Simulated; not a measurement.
# TeClS3Co3, PBE: a self-consistent calculation at fixed positions

Program: an electronic-structure code (development build), plane waves with its own PAW datasets. The cell is a known structure type with other elements put in, then strained and with its atoms displaced. It was generated, and needn't be a real material.

## Input

Lengths are in Å, energies in eV and positions fractional. Keys for the starting density, mixing and convergence are left out.

```yaml
crystal:
  lattice:
    - [3.512629, 2.027387, 3.375088]
    - [-3.488629, 2.033217, 3.346037]
    - [0.017048, -4.094237, 3.381177]
  atoms:
    - { symbol: Te, position: [0.24451, 0.212576, 0.245553] }
    - { symbol: Cl, position: [0.577568, 0.542792, 0.578997] }
    - { symbol: S, position: [0.941834, 0.465034, 0.969722] }
    - { symbol: S, position: [0.989646, 0.95951, 0.473564] }
    - { symbol: S, position: [0.432259, 0.960462, 0.964507] }
    - { symbol: Co, position: [0.770728, 0.160983, 0.79009] }
    - { symbol: Co, position: [0.773124, 0.757486, 0.216612] }
    - { symbol: Co, position: [0.161967, 0.748785, 0.769592] }
kpoints:
  mp_grid: { grid: [4, 4, 4], shift: [0.0, 0.0, 0.0] }
magnetization:
  spin_polarized: false
scf:
  occupations: { method: fermi_dirac }
  lower_state_search: "off"
hamiltonian:
  pseudopotentials: { kind: paw }
  xc: pbe
basis:
  ecutwfc: 420
```

## Result

- Free energy: -26142.6937 eV per cell, -3267.8367 eV per atom (its zero depends on the PAW datasets)
- Energy extrapolated to zero smearing: -26142.5482 eV per cell
- Valence electrons: 92
- k-points at the start of the run: 36
- Spin: not polarised

Electrons near each atom are the smooth valence density's integral over a sphere (radii in Å: Te 1.40, Cl 1.28, S 1.32, Co 1.39). The spheres may overlap, only waves up to 11 Å⁻¹ are summed, and the values aren't ionic charges.

| Atom | Electrons |
|---|---|
| Te 1 | 14.49 |
| Cl 2 | 6.27 |
| S 3 | 5.64 |
| S 4 | 5.90 |
| S 5 | 5.67 |
| Co 6 | 16.82 |
| Co 7 | 16.73 |
| Co 8 | 17.07 |

Long-wave Fourier components of the smooth valence density, as its integral over the cell times exp(-iG·r), in electrons:

| h k l | d, Å | Re | Im |
|---|---|---|---|
| 0 0 1 | 5.253 | 8.74 | 5.77 |
| 1 0 0 | 5.214 | 12.4 | 6.91 |
| 0 1 0 | 5.187 | 10.7 | 7.67 |
| 1 0 1 | 3.906 | 1.81 | 6.44 |
| 1 1 0 | 3.884 | 1.06 | 6.80 |
| 0 1 1 | 3.876 | 2.43 | 0.84 |
| 0 1 -1 | 3.530 | 2.22 | -1.81 |
| 1 0 -1 | 3.525 | 1.75 | -1.81 |
| 1 -1 0 | 3.501 | 2.65 | -4.46 |
| 1 1 1 | 3.367 | -19.3 | 45.9 |
| 1 1 -1 | 2.925 | 2.76 | -41.1 |
| 1 -1 1 | 2.921 | -14.7 | -39.4 |
| 1 -1 -1 | 2.905 | -7.01 | 41.7 |
| 0 0 2 | 2.626 | -33.4 | 3.13 |

This state isn't known to be the ground state.
